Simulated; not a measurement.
# Mg4Pd4Eu4, r2SCAN: a self-consistent calculation at fixed positions

Program: an electronic-structure code (development build), plane waves with its own PAW datasets. The cell is a slab in vacuum. It was generated, and needn't be a real material.

## Input

Lengths are in Å, energies in eV and positions fractional. Keys for the starting density, mixing and convergence are left out.

```yaml
crystal:
  lattice:
    - [7.574447, 0.0, 0.0]
    - [0.207311, -8.585227, 0.0]
    - [0.0, 0.0, 19.53349616]
  atoms:
    - { symbol: Mg, position: [0.148503, 0.061623, 0.56485004] }
    - { symbol: Mg, position: [0.378238, 0.577903, 0.44303145] }
    - { symbol: Mg, position: [0.658441, 0.437999, 0.55403286] }
    - { symbol: Mg, position: [0.880816, 0.938, 0.44014843] }
    - { symbol: Pd, position: [0.2755, 0.40463, 0.56017497] }
    - { symbol: Pd, position: [0.217408, 0.866967, 0.43514996] }
    - { symbol: Pd, position: [0.781465, 0.125265, 0.55883275] }
    - { symbol: Pd, position: [0.741954, 0.62995, 0.44332242] }
    - { symbol: Eu, position: [0.023366, 0.680215, 0.55221486] }
    - { symbol: Eu, position: [0.475237, 0.164924, 0.4491152] }
    - { symbol: Eu, position: [0.548147, 0.810833, 0.54875151] }
    - { symbol: Eu, position: [0.974332, 0.316648, 0.4355382] }
kpoints:
  mp_grid: { grid: [3, 2, 1], shift: [0.0, 0.0, 0.0] }
magnetization:
  spin_polarized: false
scf:
  occupations: { method: fermi_dirac, width: 0.0411 }
hamiltonian:
  pseudopotentials: { kind: paw }
  xc: r2scan
efield:
  axis: 3
  dipole_correction: true
  amplitude: 0.048
basis:
  ecutwfc: 500
```

## Result

- Free energy: -70737.1761 eV per cell, -5894.7647 eV per atom (its zero depends on the PAW datasets)
- Energy extrapolated to zero smearing: -70737.0670 eV per cell
- Valence electrons: 180
- k-points at the start of the run: 4
- Spin: not polarised

Electrons near each atom are the smooth valence density's integral over a sphere (radii in Å: Mg 1.40, Pd 1.40, Eu 1.40). The spheres may overlap, only waves up to 11 Å⁻¹ are summed, and the values aren't ionic charges.

| Atom | Electrons |
|---|---|
| Mg 1 | 8.77 |
| Mg 2 | 8.87 |
| Mg 3 | 8.86 |
| Mg 4 | 8.91 |
| Pd 5 | 17.14 |
| Pd 6 | 17.19 |
| Pd 7 | 17.16 |
| Pd 8 | 17.23 |
| Eu 9 | 14.68 |
| Eu 10 | 14.66 |
| Eu 11 | 14.70 |
| Eu 12 | 14.65 |

Long-wave Fourier components of the smooth valence density, as its integral over the cell times exp(-iG·r), in electrons:

| h k l | d, Å | Re | Im |
|---|---|---|---|
| 0 0 1 | 19.534 | -166 | -1.57 |
| 0 0 2 | 9.767 | 128 | 2.39 |
| 0 1 0 | 8.585 | -1.08 | 5.23 |
| 0 1 1 | 7.860 | 5.77 | -6.64 |
| 0 1 -1 | 7.860 | -3.34 | -3.75 |
| 1 0 0 | 7.572 | 4.23 | 2.83 |
| 1 0 1 | 7.060 | -3.67 | -4.30 |
| 1 0 -1 | 7.060 | -2.68 | -1.90 |
| 0 0 3 | 6.511 | -74.7 | -2.07 |
| 0 1 2 | 6.448 | -9.60 | 7.67 |
| 0 1 -2 | 6.448 | 6.54 | 2.41 |
| 1 0 2 | 5.984 | 1.30 | 5.71 |
| 1 0 -2 | 5.984 | -0.54 | 1.85 |
| 1 1 0 | 5.748 | 5.68 | 0.38 |

This state isn't known to be the ground state.
